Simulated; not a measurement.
# RuN, PBE +U with spin-orbit coupling: a self-consistent calculation at fixed positions

Program: an electronic-structure code (development build), plane waves with its own PAW datasets. The cell is a known structure type with other elements put in, at an estimated volume. It was generated, and needn't be a real material.

## Input

Lengths are in Å, energies in eV and positions fractional. Keys for the starting density, mixing and convergence are left out.

```yaml
crystal:
  lattice:
    - [0.0, 2.13945958, 2.13945958]
    - [2.13945958, 0.0, 2.13945958]
    - [2.13945958, 2.13945958, 0.0]
  atoms:
    - { symbol: Ru, position: [0.0, 0.0, 0.0] }
    - { symbol: "N", position: [0.5, 0.5, 0.5] }
kpoints:
  mp_grid: { grid: [7, 7, 7], shift: [0.0, 0.0, 0.0] }
magnetization:
  noncollinear: true
  spin_orbit: true
scf:
  occupations: { method: gaussian, width: 0.0287 }
hamiltonian:
  pseudopotentials: { kind: paw_fr }
  xc: pbe
  hubbard:
    projectors: all-electron-ortho-atomic
    sites: [{ species: Ru, l: d, u_eff: 3.82 }]
basis:
  ecutwfc: 420
```

## Result

- Free energy: -6259.0836 eV per cell, -3129.5418 eV per atom (its zero depends on the PAW datasets)
- Energy extrapolated to zero smearing: -6259.0830 eV per cell
- Valence electrons: 21
- k-points at the start of the run: 20
- Spin: spinor wavefunctions, with every site's spin moment under 0.01 μB

Electrons near each atom are the smooth valence density's integral over a sphere (radii in Å: Ru 1.40, N 1.02). The spheres may overlap, only waves up to 11 Å⁻¹ are summed, and the values aren't ionic charges.

| Atom | Electrons |
|---|---|
| Ru 1 | 15.49 |
| N 2 | 4.96 |

Eigenvalues of the Hubbard occupation matrices (spin and orbital together):

- Ru 1 4d: 0.42 0.42 0.42 0.42 0.78 0.78 0.92 0.92 0.92 0.92

Long-wave Fourier components of the smooth valence density, as its integral over the cell times exp(-iG·r), in electrons:

| h k l | d, Å | Re | Im |
|---|---|---|---|
| 0 0 1 | 2.470 | 5.12 | 0.00 |
| 0 1 0 | 2.470 | 5.12 | 0.00 |
| 1 0 0 | 2.470 | 5.12 | 0.00 |
| 1 1 1 | 2.470 | 5.12 | 0.00 |
| 0 1 1 | 2.139 | 8.71 | 0.00 |
| 1 0 1 | 2.139 | 8.71 | 0.00 |
| 1 1 0 | 2.139 | 8.71 | 0.00 |
| 0 1 -1 | 1.513 | 4.29 | 0.00 |
| 1 0 -1 | 1.513 | 4.29 | 0.00 |
| 1 1 2 | 1.513 | 4.29 | 0.00 |
| 1 -1 0 | 1.513 | 4.29 | 0.00 |
| 1 2 1 | 1.513 | 4.29 | 0.00 |
| 2 1 1 | 1.513 | 4.29 | 0.00 |
| 0 1 2 | 1.290 | 1.26 | 0.00 |

A later search on this cell and these settings reached a state 116 meV per atom lower, so the state above isn't the ground state.
